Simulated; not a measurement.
# Sn2Rb4Au7, a composed functional: a self-consistent calculation at fixed positions

Program: an electronic-structure code (development build), plane waves with its own PAW datasets. The cell is strained, with displaced atoms. It was generated, and needn't be a real material.

## Input

Lengths are in Å, energies in eV and positions fractional. Keys for the starting density, mixing and convergence are left out.

```yaml
crystal:
  lattice:
    - [6.920793, -0.015928, -0.016508]
    - [-3.474191, 5.988887, 0.015748]
    - [-3.488532, 2.013942, 9.783874]
  atoms:
    - { symbol: Sn, position: [0.478415, 0.558475, 0.350192] }
    - { symbol: Sn, position: [0.563051, 0.476423, 0.652042] }
    - { symbol: Rb, position: [0.827234, 0.1886, 0.451142] }
    - { symbol: Rb, position: [0.195262, 0.798015, 0.561245] }
    - { symbol: Au, position: [0.026574, 0.984067, 0.015023] }
    - { symbol: Au, position: [0.818201, 0.206531, 0.778299] }
    - { symbol: Au, position: [0.800644, 0.820105, 0.766017] }
    - { symbol: Au, position: [0.201717, 0.220139, 0.753329] }
    - { symbol: Au, position: [0.18937, 0.765322, 0.234106] }
    - { symbol: Au, position: [0.822464, 0.793198, 0.22409] }
    - { symbol: Au, position: [0.200838, 0.205246, 0.224317] }
    - { symbol: Rb, position: [0.664209, 0.287824, 0.065603] }
    - { symbol: Rb, position: [0.31686, 0.681577, 0.943708] }
kpoints:
  mp_grid: { grid: [3, 3, 2], shift: [0.5, 0.5, 0.5] }
magnetization:
  spin_polarized: false
scf:
  occupations: { method: fermi_dirac }
  lower_state_search: "off"
hamiltonian:
  pseudopotentials: { kind: paw }
  xc: { exchange: r2scan, correlation: pbesol }
basis:
  ecutwfc: 500
```

## Result

- Free energy: -117480.1543 eV per cell, -9036.9349 eV per atom (its zero depends on the PAW datasets)
- Energy extrapolated to zero smearing: -117480.0936 eV per cell
- Valence electrons: 197
- k-points at the start of the run: 9
- Spin: not polarised

Electrons near each atom are the smooth valence density's integral over a sphere (radii in Å: Sn 1.40, Rb 1.40, Au 1.40). The spheres may overlap, only waves up to 11 Å⁻¹ are summed, and the values aren't ionic charges.

| Atom | Electrons |
|---|---|
| Sn 1 | 12.29 |
| Sn 2 | 12.34 |
| Rb 3 | 7.47 |
| Rb 4 | 7.46 |
| Au 5 | 17.95 |
| Au 6 | 17.86 |
| Au 7 | 17.94 |
| Au 8 | 17.92 |
| Au 9 | 17.94 |
| Au 10 | 17.99 |
| Au 11 | 17.88 |
| Rb 12 | 7.46 |
| Rb 13 | 7.46 |

Long-wave Fourier components of the smooth valence density, as its integral over the cell times exp(-iG·r), in electrons:

| h k l | d, Å | Re | Im |
|---|---|---|---|
| 0 0 1 | 9.773 | 15.5 | -1.27 |
| 1 -1 -1 | 5.887 | 24.1 | -4.63 |
| 0 1 0 | 5.857 | 19.1 | 3.19 |
| 1 0 0 | 5.855 | 28.4 | -1.86 |
| 1 -1 0 | 5.544 | 54.9 | 1.14 |
| 0 1 1 | 5.543 | 53.0 | 1.37 |
| 1 0 -1 | 5.541 | 49.7 | -0.41 |
| 0 0 2 | 4.886 | -64.0 | -8.02 |
| 1 -1 -2 | 4.656 | -10.5 | 2.50 |
| 0 1 -1 | 4.628 | -4.84 | -1.46 |
| 1 0 1 | 4.626 | -4.32 | -4.16 |
| 0 1 2 | 4.192 | -0.08 | -1.97 |
| 1 0 -2 | 4.192 | -5.14 | 2.26 |
| 1 -1 1 | 4.183 | -6.90 | -2.92 |

This state isn't known to be the ground state.
